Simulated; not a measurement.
# N8Be4Si4, a composed functional: a self-consistent calculation at fixed positions

Program: an electronic-structure code (development build), plane waves with its own PAW datasets. The cell is a slab in vacuum. It was generated, and needn't be a real material.

## Input

Lengths are in Å, energies in eV and positions fractional. Keys for the starting density, mixing and convergence are left out.

```yaml
crystal:
  lattice:
    - [4.649541, 0.0, 0.0]
    - [-0.067101, -5.680986, 0.0]
    - [0.0, 0.0, 20.45311735]
  atoms:
    - { symbol: "N", position: [0.392, 0.112563, 0.46135719] }
    - { symbol: "N", position: [0.886506, 0.890061, 0.41754563] }
    - { symbol: "N", position: [0.898994, 0.611038, 0.54444707] }
    - { symbol: "N", position: [0.407422, 0.375504, 0.57948224] }
    - { symbol: Be, position: [0.013706, 0.619943, 0.45285155] }
    - { symbol: Be, position: [0.520933, 0.367635, 0.42055257] }
    - { symbol: Be, position: [0.546916, 0.103627, 0.53942801] }
    - { symbol: Be, position: [0.029733, 0.871181, 0.5805583] }
    - { symbol: "N", position: [0.413409, 0.642024, 0.45773369] }
    - { symbol: "N", position: [0.894217, 0.367441, 0.41558457] }
    - { symbol: "N", position: [0.904743, 0.116592, 0.54202109] }
    - { symbol: "N", position: [0.422721, 0.886089, 0.57793196] }
    - { symbol: Si, position: [0.015584, 0.126258, 0.45757974] }
    - { symbol: Si, position: [0.523948, 0.872673, 0.4201797] }
    - { symbol: Si, position: [0.532921, 0.631572, 0.53814539] }
    - { symbol: Si, position: [0.054193, 0.370552, 0.58441543] }
kpoints:
  mp_grid: { grid: [4, 3, 1], shift: [0.5, 0.0, 0.0] }
magnetization:
  spin_polarized: false
scf:
  occupations: { method: fermi_dirac, width: 0.0633 }
  lower_state_search: "off"
hamiltonian:
  pseudopotentials: { kind: paw }
  xc: { exchange: { b88: 0.13, rpbe: 0.87 }, correlation: pbe }
efield:
  axis: 3
  dipole_correction: true
basis:
  ecutwfc: 420
```

## Result

- Free energy: -6021.3697 eV per cell, -376.3356 eV per atom (its zero depends on the PAW datasets)
- Energy extrapolated to zero smearing: -6021.3633 eV per cell
- Valence electrons: 64
- k-points at the start of the run: 6
- Spin: not polarised

Electrons near each atom are the smooth valence density's integral over a sphere (radii in Å: N 1.02, Be 1.31, Si 1.40). The spheres may overlap, only waves up to 11 Å⁻¹ are summed, and the values aren't ionic charges.

| Atom | Electrons |
|---|---|
| N 1 | 5.27 |
| N 2 | 5.23 |
| N 3 | 5.24 |
| N 4 | 5.16 |
| Be 5 | 2.90 |
| Be 6 | 2.67 |
| Be 7 | 3.90 |
| Be 8 | 2.73 |
| N 9 | 5.36 |
| N 10 | 5.07 |
| N 11 | 5.24 |
| N 12 | 5.08 |
| Si 13 | 5.77 |
| Si 14 | 5.54 |
| Si 15 | 5.70 |
| Si 16 | 4.90 |

Long-wave Fourier components of the smooth valence density, as its integral over the cell times exp(-iG·r), in electrons:

| h k l | d, Å | Re | Im |
|---|---|---|---|
| 0 0 1 | 20.453 | -58.0 | -0.17 |
| 0 0 2 | 10.227 | 41.8 | 0.18 |
| 0 0 3 | 6.818 | -20.9 | 0.07 |
| 0 1 0 | 5.681 | 1.40 | -0.14 |
| 0 1 1 | 5.474 | -0.98 | -1.40 |
| 0 1 -1 | 5.474 | -1.76 | 1.46 |
| 0 0 4 | 5.113 | 1.24 | -0.50 |
| 0 1 2 | 4.966 | 0.67 | 2.63 |
| 0 1 -2 | 4.966 | 1.86 | -2.17 |
| 1 0 0 | 4.649 | -0.86 | 1.27 |
| 1 0 1 | 4.534 | 3.82 | -3.48 |
| 1 0 -1 | 4.534 | -1.97 | 1.39 |
| 0 1 3 | 4.364 | -0.51 | -3.15 |
| 0 1 -3 | 4.364 | -1.62 | 2.19 |

This state isn't known to be the ground state.
